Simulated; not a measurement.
# Pd2Cs2O2, a composed functional: a self-consistent calculation at fixed positions

Program: an electronic-structure code (development build), plane waves with its own PAW datasets. The cell is a known structure type with other elements put in, at an estimated volume. It was generated, and needn't be a real material.

## Input

Lengths are in Å, energies in eV and positions fractional. Keys for the starting density, mixing and convergence are left out.

```yaml
crystal:
  lattice:
    - [3.745813, 0.0, 0.0]
    - [0.0, 3.745813, 0.0]
    - [0.0, 0.0, 8.595478]
  atoms:
    - { symbol: Pd, position: [0.25, 0.25, 0.649] }
    - { symbol: Pd, position: [0.75, 0.75, 0.351] }
    - { symbol: Cs, position: [0.25, 0.25, 0.206] }
    - { symbol: Cs, position: [0.75, 0.75, 0.794] }
    - { symbol: O, position: [0.75, 0.25, 0.0] }
    - { symbol: O, position: [0.25, 0.75, 0.0] }
kpoints:
  mp_grid: { grid: [3, 3, 1], shift: [0, 0, 0] }
magnetization:
  spin_polarized: false
scf:
  occupations: { method: fermi_dirac }
hamiltonian:
  pseudopotentials: { kind: paw }
  xc: { preset: r2scan0, exx: 0.159 }
basis:
  ecutwfc: 500
```

## Result

The hybrid ran on the mesh above. Its free energy and density were then corrected to a 5×5×2 mesh, by adding the change that an r2SCAN run showed between the two meshes.

- Free energy: -26468.3558 eV per cell, -4411.3926 eV per atom (its zero depends on the PAW datasets)
- Valence electrons: 66
- k-points at the start of the run: 3
- Spin: not polarised

Electrons near each atom are the smooth valence density's integral over a sphere (radii in Å: Pd 1.40, Cs 1.40, O 0.95). The spheres may overlap, only waves up to 11 Å⁻¹ are summed, and the values aren't ionic charges.

| Atom | Electrons |
|---|---|
| Pd 1 | 17.16 |
| Pd 2 | 17.16 |
| Cs 3 | 6.79 |
| Cs 4 | 6.79 |
| O 5 | 5.42 |
| O 6 | 5.42 |

Long-wave Fourier components of the smooth valence density, as its integral over the cell times exp(-iG·r), in electrons:

| h k l | d, Å | Re | Im |
|---|---|---|---|
| 0 0 1 | 8.595 | -4.15 | 0.00 |
| 0 0 2 | 4.298 | -6.73 | 0.00 |
| 0 1 1 | 3.434 | 13.5 | 0.00 |
| 0 1 -1 | 3.434 | -13.5 | 0.00 |
| 1 0 1 | 3.434 | 13.5 | 0.00 |
| 1 0 -1 | 3.434 | -13.5 | 0.00 |
| 0 0 3 | 2.865 | 26.3 | 0.00 |
| 0 1 2 | 2.824 | -24.0 | 0.00 |
| 0 1 -2 | 2.824 | 24.0 | 0.00 |
| 1 0 2 | 2.824 | -24.0 | 0.00 |
| 1 0 -2 | 2.824 | 24.0 | 0.00 |
| 1 1 0 | 2.649 | -17.4 | 0.00 |
| 1 -1 0 | 2.649 | 17.4 | 0.00 |
| 1 1 1 | 2.531 | 18.9 | 0.00 |

This state isn't known to be the ground state.
